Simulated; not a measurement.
# Cd2Cl2O2H2, a composed functional: a self-consistent calculation at fixed positions

Program: an electronic-structure code (development build), plane waves with its own PAW datasets. The cell is strained, with displaced atoms. It was generated, and needn't be a real material.

## Input

Lengths are in Å, energies in eV and positions fractional. Keys for the starting density, mixing and convergence are left out.

```yaml
crystal:
  lattice:
    - [1.745797, 3.210607, 0.013939]
    - [-1.883896, 3.290339, 0.004698]
    - [0.025929, 0.030193, 10.60811]
  atoms:
    - { symbol: Cd, position: [0.342554, 0.286707, 0.989877] }
    - { symbol: Cd, position: [0.660256, 0.671637, 0.501502] }
    - { symbol: Cl, position: [0.311467, 0.312278, 0.343646] }
    - { symbol: Cl, position: [0.68413, 0.612835, 0.84296] }
    - { symbol: O, position: [0.02448, 0.990726, 0.093701] }
    - { symbol: O, position: [0.989602, 0.994145, 0.598607] }
    - { symbol: H, position: [0.991727, 0.987056, 0.996477] }
    - { symbol: H, position: [0.974798, 0.001791, 0.500977] }
kpoints:
  mp_grid: { grid: [4, 4, 1], shift: [0, 0, 0] }
magnetization:
  spin_polarized: false
scf:
  occupations: { method: fermi_dirac, width: 0.1438 }
hamiltonian:
  pseudopotentials: { kind: paw }
  xc: { preset: r2scan0, exx: 0.223 }
basis:
  ecutwfc: 500
```

## Result

The hybrid ran on the mesh above. Its free energy and density were then corrected to a 6×6×2 mesh, by adding the change that an r2SCAN run showed between the two meshes.

- Free energy: -19872.6536 eV per cell, -2484.0817 eV per atom (its zero depends on the PAW datasets)
- Valence electrons: 68
- k-points at the start of the run: 10
- Spin: not polarised

Electrons near each atom are the smooth valence density's integral over a sphere (radii in Å: Cd 1.40, Cl 1.28, O 0.95, H 0.66). The spheres may overlap, only waves up to 11 Å⁻¹ are summed, and the values aren't ionic charges.

| Atom | Electrons |
|---|---|
| Cd 1 | 18.62 |
| Cd 2 | 18.60 |
| Cl 3 | 6.22 |
| Cl 4 | 6.25 |
| O 5 | 5.72 |
| O 6 | 5.73 |
| H 7 | 0.96 |
| H 8 | 0.96 |

Long-wave Fourier components of the smooth valence density, as its integral over the cell times exp(-iG·r), in electrons:

| h k l | d, Å | Re | Im |
|---|---|---|---|
| 0 0 1 | 10.608 | 0.04 | 1.57 |
| 0 0 2 | 5.304 | 35.2 | 1.83 |
| 0 0 3 | 3.536 | 0.18 | 3.10 |
| 1 1 0 | 3.248 | -10.0 | -2.86 |
| 0 1 0 | 3.227 | -3.74 | -1.87 |
| 1 1 1 | 3.111 | 2.32 | 18.5 |
| 1 0 0 | 3.110 | -7.54 | -0.19 |
| 1 1 -1 | 3.101 | -5.68 | 17.0 |
| 0 1 -1 | 3.089 | 6.61 | -20.7 |
| 0 1 1 | 3.086 | -1.29 | -23.3 |
| 1 0 1 | 2.990 | -5.43 | -20.2 |
| 1 0 -1 | 2.979 | 5.03 | -19.3 |
| 1 1 2 | 2.777 | -10.4 | -13.4 |
| 1 1 -2 | 2.763 | -9.17 | 10.3 |

This state isn't known to be the ground state.
